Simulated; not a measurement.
# Li9Al4, a composed functional: a self-consistent calculation at fixed positions

Program: an electronic-structure code (development build), plane waves with its own PAW datasets. The cell is a slab in vacuum. It was generated, and needn't be a real material.

## Input

Lengths are in Å, energies in eV and positions fractional. Keys for the starting density, mixing and convergence are left out.

```yaml
crystal:
  lattice:
    - [9.841447, 0.0, 0.0]
    - [1.387028, 5.25639, 0.0]
    - [0.0, 0.0, 12.230283]
  atoms:
    - { symbol: Li, position: [0.505537, 0.897705, 0.130741] }
    - { symbol: Li, position: [0.360247, 0.200569, 0.321422] }
    - { symbol: Al, position: [0.605116, 0.242406, 0.202021] }
    - { symbol: Al, position: [0.210236, 0.756184, 0.287239] }
    - { symbol: Li, position: [0.761076, 0.661703, 0.180944] }
    - { symbol: Li, position: [0.103043, 0.364752, 0.27614] }
    - { symbol: Li, position: [0.066935, 0.667774, 0.064153] }
    - { symbol: Li, position: [0.912032, 0.335996, 0.036039] }
    - { symbol: Al, position: [0.16932, 0.127529, 0.091031] }
    - { symbol: Al, position: [0.652042, 0.9306, 0.361047] }
    - { symbol: Li, position: [0.348174, 0.466024, 0.110482] }
    - { symbol: Li, position: [0.533635, 0.555025, 0.331483] }
    - { symbol: Li, position: [0.894965, 0.018796, 0.220753] }
kpoints:
  mp_grid: { grid: [2, 4, 1], shift: [0.5, 0.5, 0.0] }
magnetization:
  spin_polarized: false
scf:
  occupations: { method: cold, width: 0.0316 }
  lower_state_search: "off"
hamiltonian:
  pseudopotentials: { kind: paw }
  xc: { exchange: { slater: 0.58, pbe: 0.42 }, correlation: pbe }
basis:
  ecutwfc: 420
```

## Result

- Free energy: -3868.9953 eV per cell, -297.6150 eV per atom (its zero depends on the PAW datasets)
- Energy extrapolated to zero smearing: -3868.9945 eV per cell
- Valence electrons: 39
- k-points at the start of the run: 4
- Spin: not polarised

Electrons near each atom are the smooth valence density's integral over a sphere (radii in Å: Li 1.40, Al 1.40). The spheres may overlap, only waves up to 11 Å⁻¹ are summed, and the values aren't ionic charges.

| Atom | Electrons |
|---|---|
| Li 1 | 2.57 |
| Li 2 | 2.55 |
| Al 3 | 1.99 |
| Al 4 | 1.72 |
| Li 5 | 2.59 |
| Li 6 | 2.61 |
| Li 7 | 2.52 |
| Li 8 | 2.48 |
| Al 9 | 1.79 |
| Al 10 | 1.81 |
| Li 11 | 2.57 |
| Li 12 | 2.71 |
| Li 13 | 2.52 |

Long-wave Fourier components of the smooth valence density, as its integral over the cell times exp(-iG·r), in electrons:

| h k l | d, Å | Re | Im |
|---|---|---|---|
| 0 0 1 | 12.230 | 8.85 | -28.0 |
| 1 0 0 | 9.516 | -1.10 | -1.71 |
| 1 0 1 | 7.510 | 3.91 | 1.53 |
| 1 0 -1 | 7.510 | 5.46 | -3.66 |
| 0 0 2 | 6.115 | -8.40 | -6.21 |
| 0 1 0 | 5.256 | -1.78 | -1.18 |
| 1 1 0 | 5.196 | -3.07 | 1.12 |
| 1 0 2 | 5.144 | 3.53 | -3.91 |
| 1 0 -2 | 5.144 | 2.79 | 2.17 |
| 0 1 1 | 4.829 | -2.25 | 0.31 |
| 0 1 -1 | 4.829 | -1.01 | -0.97 |
| 1 1 1 | 4.782 | 1.06 | 1.42 |
| 1 1 -1 | 4.782 | -2.19 | -2.91 |
| 2 0 0 | 4.758 | 2.27 | -1.37 |

This state isn't known to be the ground state.
